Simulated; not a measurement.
# CoI2, HSE06 with spin-orbit coupling: a self-consistent calculation at fixed positions

Program: an electronic-structure code (development build), plane waves with its own PAW datasets. The cell matches entry 9009100 of the Crystallography Open Database, at 1.024 times its volume per atom.

## Input

Lengths are in Å, energies in eV and positions fractional. Keys for the starting density, mixing and convergence are left out.

```yaml
crystal:
  lattice:
    - [1.995647, 3.456562, 0.0]
    - [-1.995647, 3.456562, 0.0]
    - [0.0, 0.0, 6.702553]
  atoms:
    - { symbol: Co, position: [0.0, 0.0, 0.0], spin: 3, spin_axis: [0.0, 0.0, 1.0] }
    - { symbol: I, position: [0.33333, 0.33334, 0.25] }
    - { symbol: I, position: [0.66667, 0.66666, 0.75] }
kpoints:
  mp_grid: { grid: [5, 5, 3], shift: [0, 0, 0] }
magnetization:
  noncollinear: true
  spin_orbit: true
scf:
  occupations: { method: fermi_dirac, width: 0.0401 }
hamiltonian:
  pseudopotentials: { kind: paw_fr }
  xc: hse06
basis:
  ecutwfc: 420
```

## Result

- Free energy: -20156.4829 eV per cell, -6718.8276 eV per atom (its zero depends on the PAW datasets)
- Energy extrapolated to zero smearing: -20156.4829 eV per cell
- Valence electrons: 51
- k-points at the start of the run: 12
- Spin: spinor wavefunctions
- Total spin moment of the cell: about (0.0, 0.0, 3.0) μB

Electrons near each atom are the smooth valence density's integral over a sphere (radii in Å: Co 1.39, I 1.40). The spheres may overlap, only waves up to 11 Å⁻¹ are summed, and the values aren't ionic charges. The spin moments are the program's own, under a smooth weight round each atom that overlaps its neighbours', so an atom can show some of a neighbour's spin and they needn't add up to the total.

| Atom | Electrons | Spin moment (x, y, z), μB |
|---|---|---|
| Co 1 | 15.84 | 0.00, 0.00, 2.53 |
| I 2 | 15.12 | 0.00, 0.00, 0.09 |
| I 3 | 15.12 | 0.00, 0.00, 0.09 |

Long-wave Fourier components of the smooth valence density, as its integral over the cell times exp(-iG·r), in electrons:

| h k l | d, Å | Re | Im |
|---|---|---|---|
| 0 0 1 | 6.703 | 15.7 | 0.00 |
| 1 1 0 | 3.457 | 1.89 | 0.00 |
| 0 1 0 | 3.457 | 1.89 | 0.00 |
| 1 0 0 | 3.457 | 1.89 | 0.00 |
| 0 0 2 | 3.351 | -9.04 | 0.00 |
| 1 1 1 | 3.072 | 30.4 | 0.00 |
| 1 1 -1 | 3.072 | -5.36 | 0.00 |
| 0 1 1 | 3.072 | -5.36 | 0.00 |
| 0 1 -1 | 3.072 | 30.4 | 0.00 |
| 1 0 1 | 3.072 | -5.36 | 0.00 |
| 1 0 -1 | 3.072 | 30.4 | 0.00 |
| 1 1 2 | 2.406 | 19.1 | 0.00 |
| 1 1 -2 | 2.406 | 19.1 | 0.00 |
| 0 1 2 | 2.406 | 19.1 | 0.00 |

This state isn't known to be the ground state.
